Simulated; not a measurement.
# Cs2TiKF6La2Os4, r2SCAN: a self-consistent calculation at fixed positions

Program: an electronic-structure code (development build), plane waves with its own PAW datasets. The cell is a stack of two films. It was generated, and needn't be a real material.

## Input

Lengths are in Å, energies in eV and positions fractional. Keys for the starting density, mixing and convergence are left out.

```yaml
crystal:
  lattice:
    - [5.726826, -0.221804, -0.041244]
    - [-3.055501, 5.512777, -0.083647]
    - [-0.074867, -0.218554, 10.702934]
  atoms:
    - { symbol: Cs, position: [0.704939, 0.424319, 0.094022] }
    - { symbol: Cs, position: [0.372067, 0.792463, 0.376179] }
    - { symbol: Ti, position: [0.69497, 0.426513, 0.507208] }
    - { symbol: K, position: [0.066085, 0.13903, 0.218673] }
    - { symbol: F, position: [0.23863, 0.917922, 0.067403] }
    - { symbol: F, position: [0.639671, 0.928749, 0.064479] }
    - { symbol: F, position: [0.832756, 0.302013, 0.393082] }
    - { symbol: F, position: [0.397316, 0.308587, 0.372385] }
    - { symbol: F, position: [0.807172, 0.741618, 0.381983] }
    - { symbol: F, position: [0.218479, 0.482711, 0.059355] }
    - { symbol: La, position: [0.531099, 0.483804, 0.782456] }
    - { symbol: La, position: [0.14075, 0.813467, 0.879453] }
    - { symbol: Os, position: [0.494411, 0.010326, 0.667221] }
    - { symbol: Os, position: [0.01846, 0.453248, 0.654113] }
    - { symbol: Os, position: [0.001447, 0.978013, 0.667813] }
    - { symbol: Os, position: [0.789152, 0.140028, 0.837508] }
kpoints:
  mp_grid: { grid: [4, 4, 2], shift: [0.0, 0.5, 0.5] }
magnetization:
  spin_polarized: false
scf:
  occupations: { method: fermi_dirac }
  lower_state_search: "off"
hamiltonian:
  pseudopotentials: { kind: paw }
  xc: r2scan
basis:
  ecutwfc: 500
```

## Result

- Free energy: -78401.3270 eV per cell, -4900.0829 eV per atom (its zero depends on the PAW datasets)
- Energy extrapolated to zero smearing: -78401.2022 eV per cell
- Valence electrons: 167
- k-points at the start of the run: 16
- Spin: not polarised

Electrons near each atom are the smooth valence density's integral over a sphere (radii in Å: Cs 1.40, Ti 1.40, K 1.40, F 0.96, La 1.40, Os 1.40). The spheres may overlap, only waves up to 11 Å⁻¹ are summed, and the values aren't ionic charges.

| Atom | Electrons |
|---|---|
| Cs 1 | 6.72 |
| Cs 2 | 6.72 |
| Ti 3 | 11.32 |
| K 4 | 7.92 |
| F 5 | 6.78 |
| F 6 | 6.65 |
| F 7 | 6.76 |
| F 8 | 6.75 |
| F 9 | 6.70 |
| F 10 | 6.68 |
| La 11 | 8.28 |
| La 12 | 8.50 |
| Os 13 | 14.94 |
| Os 14 | 14.84 |
| Os 15 | 14.66 |
| Os 16 | 14.90 |

Long-wave Fourier components of the smooth valence density, as its integral over the cell times exp(-iG·r), in electrons:

| h k l | d, Å | Re | Im |
|---|---|---|---|
| 0 0 1 | 10.696 | -11.5 | 28.7 |
| 0 1 0 | 5.387 | 9.84 | -13.9 |
| 0 0 2 | 5.348 | -9.97 | -10.8 |
| 1 -1 0 | 5.212 | -17.2 | -3.66 |
| 1 0 0 | 4.899 | 9.00 | 13.6 |
| 0 1 -1 | 4.892 | 8.66 | -4.41 |
| 0 1 1 | 4.735 | 13.8 | 19.0 |
| 1 -1 1 | 4.694 | -3.54 | -3.40 |
| 1 -1 -1 | 4.677 | 1.07 | 28.3 |
| 1 0 -1 | 4.510 | 6.73 | -19.4 |
| 1 0 1 | 4.401 | -8.13 | -3.99 |
| 0 1 -2 | 3.875 | -16.6 | 15.0 |
| 1 -1 2 | 3.741 | -6.33 | -3.31 |
| 1 -1 -2 | 3.724 | -11.6 | -16.5 |

This state isn't known to be the ground state.
